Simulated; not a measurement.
# RbClO4, PBE: a self-consistent calculation at fixed positions

Program: an electronic-structure code (development build), plane waves with its own PAW datasets. The cell is a known structure type with other elements put in, then strained and with its atoms displaced. It was generated, and needn't be a real material.

## Input

Lengths are in Å, energies in eV and positions fractional. Keys for the starting density, mixing and convergence are left out.

```yaml
crystal:
  lattice:
    - [-0.036415, 3.877847, 3.893163]
    - [3.906512, -0.046627, 3.903374]
    - [3.869274, 3.85082, -0.009388]
  atoms:
    - { symbol: Rb, position: [0.504495, 0.49154, 0.494995] }
    - { symbol: Cl, position: [0.010416, 0.005026, 0.99189] }
    - { symbol: O, position: [0.14765, 0.107689, 0.135073] }
    - { symbol: O, position: [0.632711, 0.124962, 0.097863] }
    - { symbol: O, position: [0.144275, 0.113148, 0.596431] }
    - { symbol: O, position: [0.121602, 0.603646, 0.112419] }
kpoints:
  mp_grid: { grid: [4, 4, 4], shift: [0.0, 0.5, 0.0] }
magnetization:
  spin_polarized: false
scf:
  occupations: { method: fermi_dirac, width: 0.0237 }
  lower_state_search: "off"
hamiltonian:
  pseudopotentials: { kind: paw }
  xc: pbe
basis:
  ecutwfc: 420
```

## Result

- Free energy: -6606.2437 eV per cell, -1101.0406 eV per atom (its zero depends on the PAW datasets)
- Energy extrapolated to zero smearing: -6606.2436 eV per cell
- Valence electrons: 40
- k-points at the start of the run: 32
- Spin: not polarised

Electrons near each atom are the smooth valence density's integral over a sphere (radii in Å: Rb 1.40, Cl 1.28, O 0.95). The spheres may overlap, only waves up to 11 Å⁻¹ are summed, and the values aren't ionic charges.

| Atom | Electrons |
|---|---|
| Rb 1 | 7.44 |
| Cl 2 | 6.97 |
| O 3 | 5.47 |
| O 4 | 5.48 |
| O 5 | 5.43 |
| O 6 | 5.39 |

Long-wave Fourier components of the smooth valence density, as its integral over the cell times exp(-iG·r), in electrons:

| h k l | d, Å | Re | Im |
|---|---|---|---|
| 0 1 0 | 4.538 | 6.16 | -7.68 |
| 1 0 0 | 4.522 | 5.24 | -8.22 |
| 0 0 1 | 4.481 | 5.99 | -7.31 |
| 1 1 1 | 4.466 | 3.75 | 8.92 |
| 0 1 1 | 3.906 | 8.45 | 0.46 |
| 1 1 0 | 3.903 | 8.76 | -0.26 |
| 1 0 1 | 3.887 | 8.27 | 0.07 |
| 1 -1 0 | 2.781 | 6.08 | -1.54 |
| 0 1 -1 | 2.761 | 6.10 | 0.07 |
| 1 2 1 | 2.761 | 6.30 | -0.07 |
| 1 0 -1 | 2.760 | 6.43 | 1.05 |
| 2 1 1 | 2.747 | 6.07 | 1.52 |
| 1 1 2 | 2.729 | 5.89 | 2.09 |
| 0 2 1 | 2.367 | -4.90 | -6.41 |

This state isn't known to be the ground state.
